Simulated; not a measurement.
# SO4Cu, B3LYP: a self-consistent calculation at fixed positions

Program: an electronic-structure code (development build), plane waves with its own PAW datasets. The cell is a known structure type with other elements put in, at an estimated volume. It was generated, and needn't be a real material.

## Input

Lengths are in Å, energies in eV and positions fractional. Keys for the starting density, mixing and convergence are left out.

```yaml
crystal:
  lattice:
    - [0.0, 3.569387, 3.569387]
    - [3.569387, 0.0, 3.569387]
    - [3.569387, 3.569387, 0.0]
  atoms:
    - { symbol: S, position: [0.0, 0.0, 0.0] }
    - { symbol: O, position: [0.88, 0.88, 0.88] }
    - { symbol: O, position: [0.88, 0.88, 0.36] }
    - { symbol: O, position: [0.36, 0.88, 0.88] }
    - { symbol: O, position: [0.88, 0.36, 0.88] }
    - { symbol: Cu, position: [0.75, 0.75, 0.75], spin: 1.0 }
kpoints:
  mp_grid: { grid: [5, 5, 5], shift: [0, 0, 0] }
magnetization:
  spin_polarized: true
scf:
  occupations: { method: fermi_dirac }
hamiltonian:
  pseudopotentials: { kind: paw }
  xc: b3lyp
basis:
  ecutwfc: 420
```

## Result

- Free energy: -9807.8505 eV per cell, -1634.6418 eV per atom (its zero depends on the PAW datasets)
- Energy extrapolated to zero smearing: -9807.8505 eV per cell
- Valence electrons: 49
- k-points at the start of the run: 10
- Spin: collinear
- Total spin moment of the cell: about 1.0 μB

Electrons near each atom are the smooth valence density's integral over a sphere (radii in Å: S 1.32, O 0.95, Cu 1.40). The spheres may overlap, only waves up to 11 Å⁻¹ are summed, and the values aren't ionic charges. The spin moments are the program's own, from other spheres that don't overlap.

| Atom | Electrons | Spin moment, μB |
|---|---|---|
| S 1 | 10.01 | 0.01 |
| O 2 | 6.19 | 0.04 |
| O 3 | 6.19 | 0.04 |
| O 4 | 6.19 | 0.04 |
| O 5 | 6.19 | 0.04 |
| Cu 6 | 22.65 | 0.70 |

Long-wave Fourier components of the smooth valence density, as its integral over the cell times exp(-iG·r), in electrons:

| h k l | d, Å | Re | Im |
|---|---|---|---|
| 0 0 1 | 4.122 | 11.4 | 22.7 |
| 0 1 0 | 4.122 | 11.4 | 22.7 |
| 1 0 0 | 4.122 | 11.4 | 22.7 |
| 1 1 1 | 4.122 | 11.4 | -22.7 |
| 0 1 1 | 3.569 | -11.3 | 0.00 |
| 1 0 1 | 3.569 | -11.2 | 0.00 |
| 1 1 0 | 3.569 | -11.3 | 0.00 |
| 0 1 -1 | 2.524 | 14.7 | 0.00 |
| 1 0 -1 | 2.524 | 14.8 | 0.00 |
| 1 1 2 | 2.524 | 14.7 | 0.00 |
| 1 2 1 | 2.524 | 14.8 | 0.00 |
| 1 -1 0 | 2.524 | 14.7 | 0.00 |
| 2 1 1 | 2.524 | 14.7 | 0.00 |
| 0 1 2 | 2.152 | -3.60 | -7.10 |

This state isn't known to be the ground state.
